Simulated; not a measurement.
# Br2Ga4Se4, r2SCAN: a self-consistent calculation at fixed positions

Program: an electronic-structure code (development build), plane waves with its own PAW datasets. The cell is disordered. It was generated, and needn't be a real material.

## Input

Lengths are in Å, energies in eV and positions fractional. Keys for the starting density, mixing and convergence are left out.

```yaml
crystal:
  lattice:
    - [6.571525, 1.302205, -0.016513]
    - [-1.724446, 5.810757, -0.195586]
    - [0.287501, 0.574696, 7.15677]
  atoms:
    - { symbol: Br, position: [0.216706, 0.479282, 0.050702] }
    - { symbol: Br, position: [0.144038, 0.674494, 0.458776] }
    - { symbol: Ga, position: [0.246509, 0.979909, 0.105906] }
    - { symbol: Ga, position: [0.532501, 0.77696, 0.806184] }
    - { symbol: Ga, position: [0.523071, 0.413356, 0.483312] }
    - { symbol: Ga, position: [0.56781, 0.92016, 0.387975] }
    - { symbol: Se, position: [0.867713, 0.39596, 0.754091] }
    - { symbol: Se, position: [0.957889, 0.217288, 0.362944] }
    - { symbol: Se, position: [0.773883, 0.600077, 0.129206] }
    - { symbol: Se, position: [0.203431, 0.086091, 0.692951] }
kpoints:
  mp_grid: { grid: [3, 3, 3], shift: [0.0, 0.0, 0.0] }
magnetization:
  spin_polarized: false
scf:
  occupations: { method: fermi_dirac }
  lower_state_search: "off"
hamiltonian:
  pseudopotentials: { kind: paw }
  xc: r2scan
basis:
  ecutwfc: 500
```

## Result

- Free energy: -42655.8736 eV per cell, -4265.5874 eV per atom (its zero depends on the PAW datasets)
- Energy extrapolated to zero smearing: -42655.7467 eV per cell
- Valence electrons: 130
- k-points at the start of the run: 14
- Spin: not polarised

Electrons near each atom are the smooth valence density's integral over a sphere (radii in Å: Br 1.40, Ga 1.40, Se 1.40). The spheres may overlap, only waves up to 11 Å⁻¹ are summed, and the values aren't ionic charges.

| Atom | Electrons |
|---|---|
| Br 1 | 6.04 |
| Br 2 | 5.99 |
| Ga 3 | 11.52 |
| Ga 4 | 11.51 |
| Ga 5 | 11.53 |
| Ga 6 | 11.56 |
| Se 7 | 14.61 |
| Se 8 | 14.66 |
| Se 9 | 14.69 |
| Se 10 | 14.66 |

Long-wave Fourier components of the smooth valence density, as its integral over the cell times exp(-iG·r), in electrons:

| h k l | d, Å | Re | Im |
|---|---|---|---|
| 0 0 1 | 7.170 | -11.8 | -1.86 |
| 1 0 0 | 6.660 | 1.56 | 1.93 |
| 0 1 0 | 6.034 | -2.35 | -5.00 |
| 1 0 1 | 5.021 | 10.9 | -4.28 |
| 1 0 -1 | 4.750 | -1.71 | 0.29 |
| 0 1 1 | 4.706 | -0.06 | 15.7 |
| 1 -1 0 | 4.698 | -1.92 | -4.18 |
| 0 1 -1 | 4.532 | -9.81 | 19.6 |
| 1 1 0 | 4.275 | -10.1 | -54.6 |
| 1 -1 1 | 3.947 | 2.19 | -14.4 |
| 1 -1 -1 | 3.913 | -0.77 | -10.3 |
| 1 1 1 | 3.778 | 0.28 | -9.91 |
| 0 0 2 | 3.585 | -11.2 | 0.75 |
| 1 1 -1 | 3.575 | -25.5 | -8.29 |

This state isn't known to be the ground state.
